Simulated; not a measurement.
# Ca2H2Br2, r2SCAN: a self-consistent calculation at fixed positions

Program: an electronic-structure code (development build), plane waves with its own PAW datasets. The cell is strained, with displaced atoms. It was generated, and needn't be a real material.

## Input

Lengths are in Å, energies in eV and positions fractional. Keys for the starting density, mixing and convergence are left out.

```yaml
crystal:
  lattice:
    - [3.757119, -0.067532, -0.008685]
    - [-0.067532, 3.980924, 0.020355]
    - [-0.017809, 0.041738, 7.991167]
  atoms:
    - { symbol: Ca, position: [0.003092, 0.498727, 0.14838] }
    - { symbol: Ca, position: [0.479849, 0.016277, 0.863281] }
    - { symbol: H, position: [0.010065, 0.996722, 0.993698] }
    - { symbol: H, position: [0.484776, 0.487376, 0.007025] }
    - { symbol: Br, position: [0.99919, 0.496318, 0.677945] }
    - { symbol: Br, position: [0.495631, 0.011944, 0.326707] }
kpoints:
  mp_grid: { grid: [5, 5, 3], shift: [0.5, 0.0, 0.5] }
magnetization:
  spin_polarized: false
scf:
  occupations: { method: gaussian, width: 0.1521 }
  lower_state_search: "off"
hamiltonian:
  pseudopotentials: { kind: paw }
  xc: r2scan
basis:
  ecutwfc: 500
```

## Result

- Free energy: -9269.8681 eV per cell, -1544.9780 eV per atom (its zero depends on the PAW datasets)
- Energy extrapolated to zero smearing: -9269.8681 eV per cell
- Valence electrons: 36
- k-points at the start of the run: 38
- Spin: not polarised

Electrons near each atom are the smooth valence density's integral over a sphere (radii in Å: Ca 1.40, H 0.66, Br 1.40). The spheres may overlap, only waves up to 11 Å⁻¹ are summed, and the values aren't ionic charges.

| Atom | Electrons |
|---|---|
| Ca 1 | 8.41 |
| Ca 2 | 8.44 |
| H 3 | 0.71 |
| H 4 | 0.71 |
| Br 5 | 6.12 |
| Br 6 | 6.13 |

Long-wave Fourier components of the smooth valence density, as its integral over the cell times exp(-iG·r), in electrons:

| h k l | d, Å | Re | Im |
|---|---|---|---|
| 0 0 1 | 7.991 | 7.48 | -0.31 |
| 0 0 2 | 3.995 | -6.18 | 0.35 |
| 0 1 0 | 3.979 | -0.04 | -1.25 |
| 1 0 0 | 3.755 | 0.06 | -1.21 |
| 0 1 1 | 3.576 | 0.53 | 2.76 |
| 0 1 -1 | 3.547 | -0.02 | -3.46 |
| 1 0 -1 | 3.404 | -0.61 | 2.36 |
| 1 0 1 | 3.393 | 0.16 | -3.75 |
| 0 1 2 | 2.834 | 1.50 | 14.9 |
| 0 1 -2 | 2.805 | 0.29 | -14.3 |
| 1 -1 0 | 2.780 | -13.6 | -1.30 |
| 1 0 -2 | 2.742 | -1.46 | 13.8 |
| 1 0 2 | 2.731 | -0.24 | -13.6 |
| 1 1 0 | 2.685 | -13.1 | 0.08 |

This state isn't known to be the ground state.
